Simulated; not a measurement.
# Bi2Rb2F12, PBE: a self-consistent calculation at fixed positions

Program: an electronic-structure code (development build), plane waves with its own PAW datasets. The cell is disordered. It was generated, and needn't be a real material.

## Input

Lengths are in Å, energies in eV and positions fractional. Keys for the starting density, mixing and convergence are left out.

```yaml
crystal:
  lattice:
    - [7.150165, 0.57364, -1.224253]
    - [0.108809, 5.603123, 0.59693]
    - [0.391675, -0.702815, 6.671763]
  atoms:
    - { symbol: Bi, position: [0.958637, 0.317684, 0.017584] }
    - { symbol: Bi, position: [0.356155, 0.375342, 0.899468] }
    - { symbol: Rb, position: [0.98889, 0.619441, 0.540223] }
    - { symbol: Rb, position: [0.646106, 0.849037, 0.042253] }
    - { symbol: F, position: [0.461415, 0.49274, 0.391195] }
    - { symbol: F, position: [0.471015, 0.204024, 0.573724] }
    - { symbol: F, position: [0.404987, 0.66367, 0.618747] }
    - { symbol: F, position: [0.016694, 0.116014, 0.6958] }
    - { symbol: F, position: [0.219352, 0.158541, 0.490371] }
    - { symbol: F, position: [0.365225, 0.833478, 0.373988] }
    - { symbol: F, position: [0.252642, 0.12688, 0.204311] }
    - { symbol: F, position: [0.676397, 0.006096, 0.514794] }
    - { symbol: F, position: [0.619547, 0.453152, 0.662552] }
    - { symbol: F, position: [0.033228, 0.887635, 0.937079] }
    - { symbol: F, position: [0.345644, 0.974674, 0.70343] }
    - { symbol: F, position: [0.22904, 0.543931, 0.205077] }
kpoints:
  mp_grid: { grid: [3, 3, 3], shift: [0.5, 0.5, 0.5] }
magnetization:
  spin_polarized: false
scf:
  occupations: { method: fermi_dirac }
  lower_state_search: "off"
hamiltonian:
  pseudopotentials: { kind: paw }
  xc: pbe
basis:
  ecutwfc: 420
```

## Result

- Free energy: -41002.3233 eV per cell, -2562.6452 eV per atom (its zero depends on the PAW datasets)
- Energy extrapolated to zero smearing: -41002.0514 eV per cell
- Valence electrons: 132
- k-points at the start of the run: 14
- Spin: not polarised

Electrons near each atom are the smooth valence density's integral over a sphere (radii in Å: Bi 1.40, Rb 1.40, F 0.96). The spheres may overlap, only waves up to 11 Å⁻¹ are summed, and the values aren't ionic charges.

| Atom | Electrons |
|---|---|
| Bi 1 | 12.48 |
| Bi 2 | 12.46 |
| Rb 3 | 7.45 |
| Rb 4 | 7.44 |
| F 5 | 6.46 |
| F 6 | 6.45 |
| F 7 | 6.51 |
| F 8 | 6.55 |
| F 9 | 6.47 |
| F 10 | 6.45 |
| F 11 | 6.54 |
| F 12 | 6.51 |
| F 13 | 6.56 |
| F 14 | 6.58 |
| F 15 | 6.53 |
| F 16 | 6.57 |

Long-wave Fourier components of the smooth valence density, as its integral over the cell times exp(-iG·r), in electrons:

| h k l | d, Å | Re | Im |
|---|---|---|---|
| 1 0 0 | 7.203 | -11.9 | -29.1 |
| 0 0 1 | 6.673 | -9.22 | 13.0 |
| 0 1 0 | 5.618 | -0.47 | -13.8 |
| 1 0 -1 | 5.213 | 27.2 | 5.41 |
| 1 0 1 | 4.629 | 15.6 | 1.31 |
| 1 1 0 | 4.613 | -0.97 | -4.22 |
| 0 1 1 | 4.323 | 1.02 | -2.91 |
| 0 1 -1 | 4.273 | -11.5 | -9.73 |
| 1 -1 0 | 4.266 | 12.7 | 6.44 |
| 1 1 -1 | 3.918 | -4.11 | -7.97 |
| 1 -1 -1 | 3.731 | -3.91 | 4.13 |
| 1 1 1 | 3.682 | -2.95 | 9.67 |
| 2 0 0 | 3.601 | 10.4 | 12.6 |
| 1 -1 1 | 3.472 | 15.7 | 17.4 |

This state isn't known to be the ground state.
